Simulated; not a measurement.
# Mn2V2F7, r2SCAN: a self-consistent calculation at fixed positions

Program: an electronic-structure code (development build), plane waves with its own PAW datasets. The cell is a known structure type with other elements put in, at an estimated volume. It was generated, and needn't be a real material.

## Input

Lengths are in Å, energies in eV and positions fractional. Keys for the starting density, mixing and convergence are left out.

```yaml
crystal:
  lattice:
    - [3.55117671, 4.60823175, 0.0]
    - [3.55117671, -4.60823175, 0.0]
    - [1.23434447, 0.0, -5.10215187]
  atoms:
    - { symbol: Mn, position: [0.311, 0.689, 0.5] }
    - { symbol: Mn, position: [0.689, 0.311, 0.5] }
    - { symbol: V, position: [0.239, 0.239, 0.097] }
    - { symbol: V, position: [0.761, 0.761, 0.903] }
    - { symbol: F, position: [0.0, 0.0, 0.0] }
    - { symbol: F, position: [0.41, 0.41, 0.781] }
    - { symbol: F, position: [0.59, 0.59, 0.219] }
    - { symbol: F, position: [0.392, 0.07, 0.286] }
    - { symbol: F, position: [0.93, 0.608, 0.714] }
    - { symbol: F, position: [0.608, 0.93, 0.714] }
    - { symbol: F, position: [0.07, 0.392, 0.286] }
kpoints:
  mp_grid: { grid: [3, 3, 4], shift: [0.5, 0.5, 0.0] }
magnetization:
  spin_polarized: false
scf:
  occupations: { method: cold, width: 0.0836 }
  lower_state_search: "off"
hamiltonian:
  pseudopotentials: { kind: paw }
  xc: r2scan
basis:
  ecutwfc: 500
```

## Result

- Free energy: -19303.9551 eV per cell, -1754.9050 eV per atom (its zero depends on the PAW datasets)
- Energy extrapolated to zero smearing: -19303.9462 eV per cell
- Valence electrons: 105
- k-points at the start of the run: 14
- Spin: not polarised

Electrons near each atom are the smooth valence density's integral over a sphere (radii in Å: Mn 1.40, V 1.40, F 0.96). The spheres may overlap, only waves up to 11 Å⁻¹ are summed, and the values aren't ionic charges.

| Atom | Electrons |
|---|---|
| Mn 1 | 13.96 |
| Mn 2 | 13.96 |
| V 3 | 13.57 |
| V 4 | 13.57 |
| F 5 | 6.79 |
| F 6 | 6.78 |
| F 7 | 6.78 |
| F 8 | 6.78 |
| F 9 | 6.78 |
| F 10 | 6.78 |
| F 11 | 6.78 |

Long-wave Fourier components of the smooth valence density, as its integral over the cell times exp(-iG·r), in electrons:

| h k l | d, Å | Re | Im |
|---|---|---|---|
| 0 1 0 | 5.525 | -11.2 | 0.00 |
| 1 0 0 | 5.525 | -11.2 | 0.00 |
| 0 0 1 | 5.102 | -5.09 | 0.00 |
| 1 -1 0 | 4.608 | 10.4 | 0.00 |
| 0 1 1 | 4.159 | -3.48 | 0.00 |
| 1 0 1 | 4.159 | -3.48 | 0.00 |
| 1 1 0 | 3.452 | -7.11 | 0.00 |
| 0 1 -1 | 3.440 | 29.2 | 0.00 |
| 1 0 -1 | 3.440 | 29.2 | 0.00 |
| 1 -1 1 | 3.420 | 41.2 | 0.00 |
| 1 -1 -1 | 3.420 | 41.2 | 0.00 |
| 1 1 1 | 3.233 | -40.9 | 0.00 |
| 1 -2 0 | 2.807 | 13.4 | 0.00 |
| 2 -1 0 | 2.807 | 13.4 | 0.00 |

This state isn't known to be the ground state.
